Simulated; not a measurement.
# B4W4Co4, PBE: a self-consistent calculation at fixed positions

Program: an electronic-structure code (development build), plane waves with its own PAW datasets. The cell matches entry 1511056 of the Crystallography Open Database, at 1.022 times its volume per atom.

## Input

Lengths are in Å, energies in eV and positions fractional. Keys for the starting density, mixing and convergence are left out.

```yaml
crystal:
  lattice:
    - [5.786362, 0.0, 0.0]
    - [0.0, 3.226061, 0.0]
    - [0.0, 0.0, 6.699893]
  atoms:
    - { symbol: B, position: [0.765, 0.25, 0.623] }
    - { symbol: B, position: [0.735, 0.75, 0.123] }
    - { symbol: B, position: [0.265, 0.25, 0.877] }
    - { symbol: B, position: [0.235, 0.75, 0.377] }
    - { symbol: W, position: [0.021, 0.25, 0.18] }
    - { symbol: W, position: [0.479, 0.75, 0.68] }
    - { symbol: W, position: [0.521, 0.25, 0.32] }
    - { symbol: W, position: [0.979, 0.75, 0.82] }
    - { symbol: Co, position: [0.142, 0.25, 0.561] }
    - { symbol: Co, position: [0.358, 0.75, 0.061] }
    - { symbol: Co, position: [0.642, 0.25, 0.939] }
    - { symbol: Co, position: [0.858, 0.75, 0.439] }
kpoints:
  mp_grid: { grid: [3, 6, 3], shift: [0.0, 0.0, 0.5] }
magnetization:
  spin_polarized: false
scf:
  occupations: { method: fermi_dirac }
  lower_state_search: "off"
hamiltonian:
  pseudopotentials: { kind: paw }
  xc: pbe
basis:
  ecutwfc: 420
```

## Result

- Free energy: -62672.6726 eV per cell, -5222.7227 eV per atom (its zero depends on the PAW datasets)
- Energy extrapolated to zero smearing: -62672.5933 eV per cell
- Valence electrons: 136
- k-points at the start of the run: 16
- Spin: not polarised

Electrons near each atom are the smooth valence density's integral over a sphere (radii in Å: B 1.15, W 1.40, Co 1.39). The spheres may overlap, only waves up to 11 Å⁻¹ are summed, and the values aren't ionic charges.

| Atom | Electrons |
|---|---|
| B 1 | 3.15 |
| B 2 | 3.15 |
| B 3 | 3.15 |
| B 4 | 3.15 |
| W 5 | 12.68 |
| W 6 | 12.68 |
| W 7 | 12.68 |
| W 8 | 12.68 |
| Co 9 | 17.60 |
| Co 10 | 17.60 |
| Co 11 | 17.60 |
| Co 12 | 17.60 |

Long-wave Fourier components of the smooth valence density, as its integral over the cell times exp(-iG·r), in electrons:

| h k l | d, Å | Re | Im |
|---|---|---|---|
| 1 0 1 | 4.379 | -17.5 | 0.00 |
| 1 0 -1 | 4.379 | -17.5 | 0.00 |
| 0 0 2 | 3.350 | 17.6 | 0.00 |
| 0 1 1 | 2.907 | -3.21 | 0.00 |
| 0 1 -1 | 2.907 | 3.21 | 0.00 |
| 1 0 2 | 2.899 | -24.4 | 0.00 |
| 1 0 -2 | 2.899 | 24.4 | 0.00 |
| 2 0 0 | 2.893 | 11.3 | 0.00 |
| 2 0 1 | 2.656 | 10.8 | 0.00 |
| 2 0 -1 | 2.656 | -10.8 | 0.00 |
| 1 1 1 | 2.597 | 29.2 | 0.00 |
| 1 1 -1 | 2.597 | 29.2 | 0.00 |
| 1 -1 1 | 2.597 | -29.2 | 0.00 |
| 1 -1 -1 | 2.597 | -29.2 | 0.00 |

This state isn't known to be the ground state.
